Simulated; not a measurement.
# Be2Te2S, r2SCAN with spin-orbit coupling: a self-consistent calculation at fixed positions

Program: an electronic-structure code (development build), plane waves with its own PAW datasets. The cell is a crystal's, with a point defect. It was generated, and needn't be a real material.

## Input

Lengths are in Å, energies in eV and positions fractional. Keys for the starting density, mixing and convergence are left out.

```yaml
crystal:
  lattice:
    - [-3.003931, 6.029468, 3.005011]
    - [3.006219, 0.002428, 3.002444]
    - [3.004206, 3.012651, 0.004441]
  atoms:
    - { symbol: Be, position: [0.006349, 0.974297, 0.991828] }
    - { symbol: Be, position: [0.485188, 0.475614, 0.024311] }
    - { symbol: Te, position: [0.152116, 0.380249, 0.240584] }
    - { symbol: Te, position: [0.616688, 0.856183, 0.281978] }
    - { symbol: S, position: [0.39684, 0.209538, 0.778818] }
kpoints:
  mp_grid: { grid: [3, 5, 5], shift: [0.5, 0.0, 0.0] }
magnetization:
  noncollinear: true
  spin_orbit: true
scf:
  occupations: { method: fermi_dirac, width: 0.0159 }
hamiltonian:
  pseudopotentials: { kind: paw_fr }
  xc: r2scan
basis:
  ecutwfc: 500
```

## Result

- Free energy: -15056.5408 eV per cell, -3011.3082 eV per atom (its zero depends on the PAW datasets)
- Energy extrapolated to zero smearing: -15056.5398 eV per cell
- Valence electrons: 42
- k-points at the start of the run: 38
- Spin: spinor wavefunctions, with every site's spin moment under 0.01 μB

Electrons near each atom are the smooth valence density's integral over a sphere (radii in Å: Be 1.31, Te 1.40, S 1.32). The spheres may overlap, only waves up to 11 Å⁻¹ are summed, and the values aren't ionic charges.

| Atom | Electrons |
|---|---|
| Be 1 | 1.44 |
| Be 2 | 2.05 |
| Te 3 | 14.22 |
| Te 4 | 14.14 |
| S 5 | 5.43 |

Long-wave Fourier components of the smooth valence density, as its integral over the cell times exp(-iG·r), in electrons:

| h k l | d, Å | Re | Im |
|---|---|---|---|
| 1 0 0 | 6.945 | -6.45 | -5.39 |
| 1 0 1 | 3.629 | 1.68 | -3.34 |
| 0 1 1 | 3.626 | 2.44 | -0.40 |
| 0 1 0 | 3.620 | -0.45 | -2.20 |
| 1 1 1 | 3.474 | 0.83 | 19.0 |
| 2 0 0 | 3.473 | -0.12 | -17.2 |
| 1 -1 0 | 3.471 | 4.78 | 17.8 |
| 0 0 1 | 3.467 | 0.49 | -17.7 |
| 2 0 1 | 3.013 | -19.8 | 4.72 |
| 1 -1 -1 | 3.005 | -19.8 | -0.93 |
| 1 1 0 | 3.001 | -19.6 | 2.16 |
| 2 1 1 | 2.762 | 2.19 | -0.22 |
| 2 -1 0 | 2.761 | -0.50 | -1.05 |
| 1 0 -1 | 2.754 | 1.25 | -1.54 |

This state isn't known to be the ground state.
